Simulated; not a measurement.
# Pb2Se2O6, a composed functional: a self-consistent calculation at fixed positions

Program: an electronic-structure code (development build), plane waves with its own PAW datasets. The cell is a known structure type with other elements put in, then strained and with its atoms displaced. It was generated, and needn't be a real material.

## Input

Lengths are in Å, energies in eV and positions fractional. Keys for the starting density, mixing and convergence are left out.

```yaml
crystal:
  lattice:
    - [4.712857, -0.086406, 0.034136]
    - [-0.102287, 5.263177, -0.141041]
    - [-1.82728, -0.128278, 6.526111]
  atoms:
    - { symbol: Pb, position: [0.655966, 0.243314, 0.27073] }
    - { symbol: Pb, position: [0.37089, 0.741587, 0.717375] }
    - { symbol: Se, position: [0.086411, 0.755682, 0.183417] }
    - { symbol: Se, position: [0.902027, 0.256315, 0.830487] }
    - { symbol: O, position: [0.746391, 0.754558, 0.142898] }
    - { symbol: O, position: [0.254771, 0.255055, 0.846095] }
    - { symbol: O, position: [0.214322, 0.535279, 0.337317] }
    - { symbol: O, position: [0.804838, 0.024556, 0.681806] }
    - { symbol: O, position: [0.787567, 0.460481, 0.667427] }
    - { symbol: O, position: [0.193067, 0.986557, 0.317271] }
kpoints:
  mp_grid: { grid: [3, 2, 2], shift: [0, 0, 0] }
magnetization:
  spin_polarized: false
scf:
  occupations: { method: fermi_dirac }
hamiltonian:
  pseudopotentials: { kind: paw }
  xc:
    exchange: pbe
    correlation: pbe
    exx: { coeff: 0.333, omega: 0.155 }
basis:
  ecutwfc: 420
```

## Result

The hybrid ran on the mesh above. Its free energy and density were then corrected to a 4×4×3 mesh, by adding the change that a PBE run showed between the two meshes.

- Free energy: -38158.9346 eV per cell, -3815.8935 eV per atom (its zero depends on the PAW datasets)
- Valence electrons: 96
- k-points at the start of the run: 8
- Spin: not polarised

Electrons near each atom are the smooth valence density's integral over a sphere (radii in Å: Pb 1.40, Se 1.40, O 0.95). The spheres may overlap, only waves up to 11 Å⁻¹ are summed, and the values aren't ionic charges.

| Atom | Electrons |
|---|---|
| Pb 1 | 11.62 |
| Pb 2 | 11.66 |
| Se 3 | 18.91 |
| Se 4 | 18.37 |
| O 5 | 5.98 |
| O 6 | 5.85 |
| O 7 | 5.89 |
| O 8 | 6.04 |
| O 9 | 5.95 |
| O 10 | 6.14 |

Long-wave Fourier components of the smooth valence density, as its integral over the cell times exp(-iG·r), in electrons:

| h k l | d, Å | Re | Im |
|---|---|---|---|
| 0 0 1 | 6.533 | 5.14 | -0.34 |
| 0 1 0 | 5.255 | -0.02 | -0.51 |
| 1 0 0 | 4.543 | 15.0 | 1.76 |
| 1 0 -1 | 4.300 | 15.5 | 3.73 |
| 0 1 -1 | 4.201 | -14.2 | 0.91 |
| 0 1 1 | 3.996 | 15.8 | -3.14 |
| 1 -1 0 | 3.525 | -18.2 | 1.24 |
| 1 1 0 | 3.355 | 20.1 | -0.27 |
| 1 -1 -1 | 3.350 | 31.1 | -0.50 |
| 1 0 1 | 3.339 | 0.48 | -0.34 |
| 1 1 -1 | 3.306 | -30.9 | 0.47 |
| 0 0 2 | 3.266 | -41.9 | -0.14 |
| 1 0 -2 | 3.063 | -14.6 | -1.76 |
| 1 -1 1 | 2.902 | -22.1 | -0.33 |

This state isn't known to be the ground state.
